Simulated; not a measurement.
# Se6Rb, PBEsol: a self-consistent calculation at fixed positions

Program: an electronic-structure code (development build), plane waves with its own PAW datasets. The system is an isolated atom, molecule or cluster in a periodic box.

## Input

Lengths are in Å, energies in eV and positions fractional. Keys for the starting density, mixing and convergence are left out.

```yaml
crystal:
  lattice:
    - [13.991165, 0.0, 0.0]
    - [0.0, 13.991165, 0.0]
    - [0.0, 0.0, 13.991165]
  atoms:
    - { symbol: Se, position: [0.350065613, 0.413435175, 0.327884919] }
    - { symbol: Se, position: [0.5, 0.326870569, 0.672115081] }
    - { symbol: Se, position: [0.350065613, 0.586564825, 0.672115081] }
    - { symbol: Se, position: [0.649934387, 0.413435175, 0.327884919] }
    - { symbol: Se, position: [0.5, 0.673129431, 0.327884919] }
    - { symbol: Se, position: [0.649934387, 0.586564825, 0.672115081] }
    - { symbol: Rb, position: [0.5, 0.5, 0.5] }
kpoints:
  mp_grid: { grid: [1, 1, 1], shift: [0.0, 0.0, 0.0] }
magnetization:
  spin_polarized: true
scf:
  occupations: { method: gaussian, width: 0.1845 }
hamiltonian:
  pseudopotentials: { kind: paw }
  xc: pbesol
basis:
  ecutwfc: 420
```

## Result

- Free energy: -35749.1132 eV per cell, -5107.0162 eV per atom (its zero depends on the PAW datasets)
- Energy extrapolated to zero smearing: -35748.9444 eV per cell
- Valence electrons: 105
- k-points at the start of the run: 1
- Spin: collinear
- Total spin moment of the cell: about 11.0 μB

Electrons near each atom are the smooth valence density's integral over a sphere (radii in Å: Se 1.40, Rb 1.40). The spheres may overlap, only waves up to 11 Å⁻¹ are summed, and the values aren't ionic charges. The spin moments are the program's own, from other spheres that don't overlap.

| Atom | Electrons | Spin moment, μB |
|---|---|---|
| Se 1 | 14.51 | 1.50 |
| Se 2 | 14.51 | 1.50 |
| Se 3 | 14.51 | 1.50 |
| Se 4 | 14.51 | 1.50 |
| Se 5 | 14.51 | 1.50 |
| Se 6 | 14.51 | 1.50 |
| Rb 7 | 7.44 | 0.03 |

Long-wave Fourier components of the smooth valence density, as its integral over the cell times exp(-iG·r), in electrons:

| h k l | d, Å | Re | Im |
|---|---|---|---|
| 0 0 1 | 13.991 | -52.6 | 0.00 |
| 0 1 0 | 13.991 | -76.7 | 0.00 |
| 1 0 0 | 13.991 | -76.7 | 0.00 |
| 0 1 1 | 9.893 | 35.4 | 0.00 |
| 0 1 -1 | 9.893 | 43.5 | 0.00 |
| 1 0 1 | 9.893 | 39.5 | 0.00 |
| 1 0 -1 | 9.893 | 39.5 | 0.00 |
| 1 1 0 | 9.893 | 53.2 | 0.00 |
| 1 -1 0 | 9.893 | 53.2 | 0.00 |
| 1 1 1 | 8.078 | -35.9 | 0.00 |
| 1 1 -1 | 8.078 | -21.2 | 0.00 |
| 1 -1 1 | 8.078 | -21.2 | 0.00 |
| 1 -1 -1 | 8.078 | -35.9 | 0.00 |
| 0 0 2 | 6.996 | -41.9 | 0.00 |

This state isn't known to be the ground state.
